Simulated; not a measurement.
# Os4Ge4Nd2, PBE: a self-consistent calculation at fixed positions

Program: an electronic-structure code (development build), plane waves with its own PAW datasets. The cell is a crystal's, with a point defect. It was generated, and needn't be a real material.

## Input

Lengths are in Å, energies in eV and positions fractional. Keys for the starting density, mixing and convergence are left out.

```yaml
crystal:
  lattice:
    - [-2.147744, 6.45524, 5.085601]
    - [4.412446, 0.034445, 0.005858]
    - [2.216635, 2.209953, -5.131065]
  atoms:
    - { symbol: Os, position: [0.392477, 0.250451, 0.911056] }
    - { symbol: Os, position: [0.891228, 0.299679, 0.409159] }
    - { symbol: Os, position: [0.14296, 0.689156, 0.671126] }
    - { symbol: Ge, position: [0.642732, 0.695216, 0.162691] }
    - { symbol: Os, position: [0.169939, 0.479946, 0.388606] }
    - { symbol: Ge, position: [0.645918, 0.328169, 0.943513] }
    - { symbol: Ge, position: [0.305583, 0.635158, 0.111309] }
    - { symbol: Ge, position: [0.852354, 0.565109, 0.609448] }
    - { symbol: Nd, position: [0.967988, 0.976047, 0.96425] }
    - { symbol: Nd, position: [0.514083, 0.036565, 0.549724] }
kpoints:
  mp_grid: { grid: [3, 5, 4], shift: [0.5, 0.5, 0.5] }
magnetization:
  spin_polarized: false
scf:
  occupations: { method: fermi_dirac }
  lower_state_search: "off"
hamiltonian:
  pseudopotentials: { kind: paw }
  xc: pbe
basis:
  ecutwfc: 420
```

## Result

- Free energy: -77371.8364 eV per cell, -7737.1836 eV per atom (its zero depends on the PAW datasets)
- Energy extrapolated to zero smearing: -77371.2331 eV per cell
- Valence electrons: 148
- k-points at the start of the run: 30
- Spin: not polarised

Electrons near each atom are the smooth valence density's integral over a sphere (radii in Å: Os 1.40, Ge 1.40, Nd 1.40). The spheres may overlap, only waves up to 11 Å⁻¹ are summed, and the values aren't ionic charges.

| Atom | Electrons |
|---|---|
| Os 1 | 15.11 |
| Os 2 | 15.24 |
| Os 3 | 15.05 |
| Ge 4 | 13.07 |
| Os 5 | 15.36 |
| Ge 6 | 13.83 |
| Ge 7 | 13.66 |
| Ge 8 | 13.84 |
| Nd 9 | 11.57 |
| Nd 10 | 11.50 |

Long-wave Fourier components of the smooth valence density, as its integral over the cell times exp(-iG·r), in electrons:

| h k l | d, Å | Re | Im |
|---|---|---|---|
| 1 0 0 | 7.950 | 3.16 | -1.90 |
| 0 0 1 | 5.391 | 1.65 | 2.39 |
| 1 0 -1 | 5.122 | -26.5 | -3.81 |
| 0 1 0 | 4.056 | -28.7 | -0.63 |
| 1 -1 -1 | 4.048 | 0.88 | -2.37 |
| 1 0 1 | 4.005 | -23.7 | 1.25 |
| 2 0 0 | 3.975 | -4.06 | -0.17 |
| 0 1 1 | 3.887 | 14.5 | 7.45 |
| 1 -1 0 | 3.843 | -19.2 | -3.75 |
| 2 0 -1 | 3.690 | 1.96 | -11.7 |
| 1 1 0 | 3.421 | 1.67 | 12.3 |
| 2 -1 -1 | 3.381 | -0.79 | 6.82 |
| 1 1 1 | 3.116 | 12.2 | 6.54 |
| 2 -1 0 | 3.067 | 10.3 | 17.0 |

This state isn't known to be the ground state.
